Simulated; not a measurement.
# Co2W4B4, a composed functional: a self-consistent calculation at fixed positions

Program: an electronic-structure code (development build), plane waves with its own PAW datasets. The cell is strained, with displaced atoms. It was generated, and needn't be a real material.

## Input

Lengths are in Å, energies in eV and positions fractional. Keys for the starting density, mixing and convergence are left out.

```yaml
crystal:
  lattice:
    - [0.010105, -0.036484, 6.289368]
    - [3.483903, -2.254803, 1.591071]
    - [3.47965, 2.256042, -1.579819]
  atoms:
    - { symbol: Co, position: [0.021301, 0.997873, 0.009439] }
    - { symbol: Co, position: [0.471955, 0.021332, 0.964115] }
    - { symbol: W, position: [0.246261, 0.708978, 0.749549] }
    - { symbol: W, position: [0.754158, 0.716974, 0.69239] }
    - { symbol: W, position: [0.246033, 0.310198, 0.255824] }
    - { symbol: W, position: [0.738608, 0.283474, 0.319355] }
    - { symbol: B, position: [0.39889, 0.650223, 0.286122] }
    - { symbol: B, position: [0.908038, 0.711031, 0.325748] }
    - { symbol: B, position: [0.154272, 0.239467, 0.698834] }
    - { symbol: B, position: [0.590484, 0.356307, 0.609182] }
kpoints:
  mp_grid: { grid: [4, 5, 5], shift: [0.5, 0.0, 0.0] }
magnetization:
  spin_polarized: false
scf:
  occupations: { method: fermi_dirac }
  lower_state_search: "off"
hamiltonian:
  pseudopotentials: { kind: paw }
  xc: { exchange: { rpbe: 0.88, rpw86: 0.12 }, correlation: pbe }
basis:
  ecutwfc: 420
```

## Result

- Free energy: -52512.5743 eV per cell, -5251.2574 eV per atom (its zero depends on the PAW datasets)
- Energy extrapolated to zero smearing: -52512.4962 eV per cell
- Valence electrons: 102
- k-points at the start of the run: 50
- Spin: not polarised

Electrons near each atom are the smooth valence density's integral over a sphere (radii in Å: Co 1.39, W 1.40, B 1.15). The spheres may overlap, only waves up to 11 Å⁻¹ are summed, and the values aren't ionic charges.

| Atom | Electrons |
|---|---|
| Co 1 | 17.86 |
| Co 2 | 18.07 |
| W 3 | 13.19 |
| W 4 | 12.86 |
| W 5 | 13.14 |
| W 6 | 13.23 |
| B 7 | 4.15 |
| B 8 | 3.25 |
| B 9 | 3.96 |
| B 10 | 4.08 |

Long-wave Fourier components of the smooth valence density, as its integral over the cell times exp(-iG·r), in electrons:

| h k l | d, Å | Re | Im |
|---|---|---|---|
| 1 0 0 | 5.124 | -0.47 | -5.51 |
| 1 1 0 | 4.161 | 1.06 | 0.88 |
| 1 0 -1 | 4.152 | 0.33 | -9.23 |
| 0 0 1 | 3.776 | 16.8 | 2.05 |
| 0 1 0 | 3.774 | 15.7 | -1.37 |
| 0 1 1 | 3.482 | 3.38 | 3.84 |
| 1 1 1 | 2.884 | 1.15 | -5.23 |
| 1 -1 -1 | 2.876 | -1.88 | 0.33 |
| 2 1 0 | 2.869 | 24.7 | 0.15 |
| 2 0 -1 | 2.862 | 26.4 | 1.11 |
| 1 1 -1 | 2.716 | -2.22 | 1.87 |
| 2 1 -1 | 2.590 | 2.55 | -4.03 |
| 2 0 0 | 2.562 | -1.10 | -0.17 |
| 1 0 1 | 2.512 | 1.39 | -10.8 |

This state isn't known to be the ground state.
